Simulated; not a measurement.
# Cl4Zn8N4, r2SCAN: a self-consistent calculation at fixed positions

Program: an electronic-structure code (development build), plane waves with its own PAW datasets. The cell is a known structure type with other elements put in, then strained and with its atoms displaced. It was generated, and needn't be a real material.

## Input

Lengths are in Å, energies in eV and positions fractional. Keys for the starting density, mixing and convergence are left out.

```yaml
crystal:
  lattice:
    - [6.154277, -0.052954, 0.007895]
    - [-0.065108, 7.62241, 0.023446]
    - [0.007732, 0.018677, 5.942165]
  atoms:
    - { symbol: Cl, position: [0.409175, 0.383367, 0.360636] }
    - { symbol: Cl, position: [0.588658, 0.620092, 0.868803] }
    - { symbol: Cl, position: [0.079512, 0.870397, 0.873758] }
    - { symbol: Cl, position: [0.942001, 0.118732, 0.377741] }
    - { symbol: Zn, position: [0.625719, 0.675878, 0.331338] }
    - { symbol: Zn, position: [0.375429, 0.296135, 0.826877] }
    - { symbol: Zn, position: [0.866497, 0.203367, 0.849945] }
    - { symbol: Zn, position: [0.109437, 0.822308, 0.358189] }
    - { symbol: Zn, position: [0.487044, 0.965365, 0.661387] }
    - { symbol: Zn, position: [0.527922, 0.038418, 0.166821] }
    - { symbol: Zn, position: [0.02208, 0.454807, 0.146368] }
    - { symbol: Zn, position: [0.967308, 0.505256, 0.667329] }
    - { symbol: "N", position: [0.436362, 0.861825, 0.350517] }
    - { symbol: "N", position: [0.589223, 0.128844, 0.875422] }
    - { symbol: "N", position: [0.063677, 0.378188, 0.870567] }
    - { symbol: "N", position: [0.938874, 0.622053, 0.363947] }
kpoints:
  mp_grid: { grid: [3, 3, 3], shift: [0.5, 0.5, 0.5] }
magnetization:
  spin_polarized: false
scf:
  occupations: { method: fermi_dirac }
  lower_state_search: "off"
hamiltonian:
  pseudopotentials: { kind: paw }
  xc: r2scan
basis:
  ecutwfc: 500
```

## Result

- Free energy: -32487.0557 eV per cell, -2030.4410 eV per atom (its zero depends on the PAW datasets)
- Energy extrapolated to zero smearing: -32487.0557 eV per cell
- Valence electrons: 144
- k-points at the start of the run: 14
- Spin: not polarised

Electrons near each atom are the smooth valence density's integral over a sphere (radii in Å: Cl 1.28, Zn 1.40, N 1.02). The spheres may overlap, only waves up to 11 Å⁻¹ are summed, and the values aren't ionic charges.

| Atom | Electrons |
|---|---|
| Cl 1 | 6.20 |
| Cl 2 | 6.19 |
| Cl 3 | 6.18 |
| Cl 4 | 6.21 |
| Zn 5 | 11.58 |
| Zn 6 | 11.44 |
| Zn 7 | 12.07 |
| Zn 8 | 11.57 |
| Zn 9 | 11.42 |
| Zn 10 | 11.77 |
| Zn 11 | 11.90 |
| Zn 12 | 12.06 |
| N 13 | 4.98 |
| N 14 | 5.10 |
| N 15 | 5.31 |
| N 16 | 4.96 |

Long-wave Fourier components of the smooth valence density, as its integral over the cell times exp(-iG·r), in electrons:

| h k l | d, Å | Re | Im |
|---|---|---|---|
| 0 1 0 | 7.622 | -1.05 | -3.64 |
| 1 0 0 | 6.154 | 1.32 | 2.71 |
| 0 0 1 | 5.942 | 0.98 | 0.34 |
| 1 -1 0 | 4.829 | -25.7 | 0.28 |
| 1 1 0 | 4.748 | -26.0 | -3.03 |
| 0 1 1 | 4.700 | 22.2 | -23.5 |
| 0 1 -1 | 4.672 | -24.8 | -21.8 |
| 1 0 1 | 4.280 | -0.71 | 2.46 |
| 1 0 -1 | 4.269 | 0.92 | 1.50 |
| 0 2 0 | 3.811 | 7.31 | 3.77 |
| 1 -1 -1 | 3.751 | -1.30 | 11.6 |
| 1 -1 1 | 3.744 | -5.85 | 3.45 |
| 1 1 1 | 3.720 | -3.66 | 4.89 |
| 1 1 -1 | 3.699 | 0.71 | 7.40 |

This state isn't known to be the ground state.
